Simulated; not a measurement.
# CrS2Tl, a composed functional: a self-consistent calculation at fixed positions

Program: an electronic-structure code (development build), plane waves with its own PAW datasets. The cell is a crystal's, with a point defect. It was generated, and needn't be a real material.

## Input

Lengths are in Å, energies in eV and positions fractional. Keys for the starting density, mixing and convergence are left out.

```yaml
crystal:
  lattice:
    - [3.45872, -0.000949, 0.001503]
    - [-1.730182, 2.994061, 5.3e-05]
    - [-1.72653, 1.000252, 7.143129]
  atoms:
    - { symbol: Cr, position: [0.145966, 0.836616, 0.487851], spin: 3.0 }
    - { symbol: S, position: [0.405906, 0.627605, 0.166163] }
    - { symbol: Tl, position: [0.985746, 0.953155, 0.000161] }
    - { symbol: S, position: [0.608174, 0.407796, 0.830852] }
kpoints:
  mp_grid: { grid: [4, 4, 2], shift: [0, 0, 0] }
magnetization:
  spin_polarized: true
scf:
  occupations: { method: fermi_dirac }
hamiltonian:
  pseudopotentials: { kind: paw }
  xc:
    exchange: pbe
    correlation: pbe
    exx: [{ coeff: 0.223, omega: 0.953 }, { coeff: 0.093 }]
basis:
  ecutwfc: 420
```

## Result

The hybrid ran on the mesh above. Its free energy and density were then corrected to a 6×6×3 mesh, by adding the change that a PBE run showed between the two meshes.

- Free energy: -16622.6387 eV per cell, -4155.6597 eV per atom (its zero depends on the PAW datasets)
- Valence electrons: 39
- k-points at the start of the run: 20
- Spin: collinear
- Total spin moment of the cell: about 5.1 μB

Electrons near each atom are the smooth valence density's integral over a sphere (radii in Å: Cr 1.40, S 1.32, Tl 1.40). The spheres may overlap, only waves up to 11 Å⁻¹ are summed, and the values aren't ionic charges. The spin moments are the program's own, from other spheres that don't overlap.

| Atom | Electrons | Spin moment, μB |
|---|---|---|
| Cr 1 | 12.73 | 4.38 |
| S 2 | 5.84 | 0.02 |
| Tl 3 | 12.21 | 0.01 |
| S 4 | 5.82 | 0.01 |

Long-wave Fourier components of the smooth valence density, as its integral over the cell times exp(-iG·r), in electrons:

| h k l | d, Å | Re | Im |
|---|---|---|---|
| 0 0 1 | 7.144 | 3.74 | -0.93 |
| 0 0 2 | 3.572 | 14.8 | 1.51 |
| 1 -1 -1 | 2.967 | 6.94 | 6.87 |
| 1 0 0 | 2.966 | 8.24 | -6.66 |
| 0 1 0 | 2.965 | 7.33 | 10.5 |
| 1 -1 0 | 2.885 | 4.33 | -9.85 |
| 0 1 1 | 2.884 | 3.04 | -6.46 |
| 1 0 -1 | 2.883 | 2.15 | 8.30 |
| 1 0 1 | 2.615 | -3.67 | 7.10 |
| 1 -1 -2 | 2.614 | -2.49 | -8.88 |
| 0 1 -1 | 2.613 | -3.20 | -4.85 |
| 1 -1 1 | 2.456 | 11.0 | 7.05 |
| 0 1 2 | 2.455 | 11.6 | 8.88 |
| 1 0 -2 | 2.453 | 12.6 | -6.95 |

This state isn't known to be the ground state.
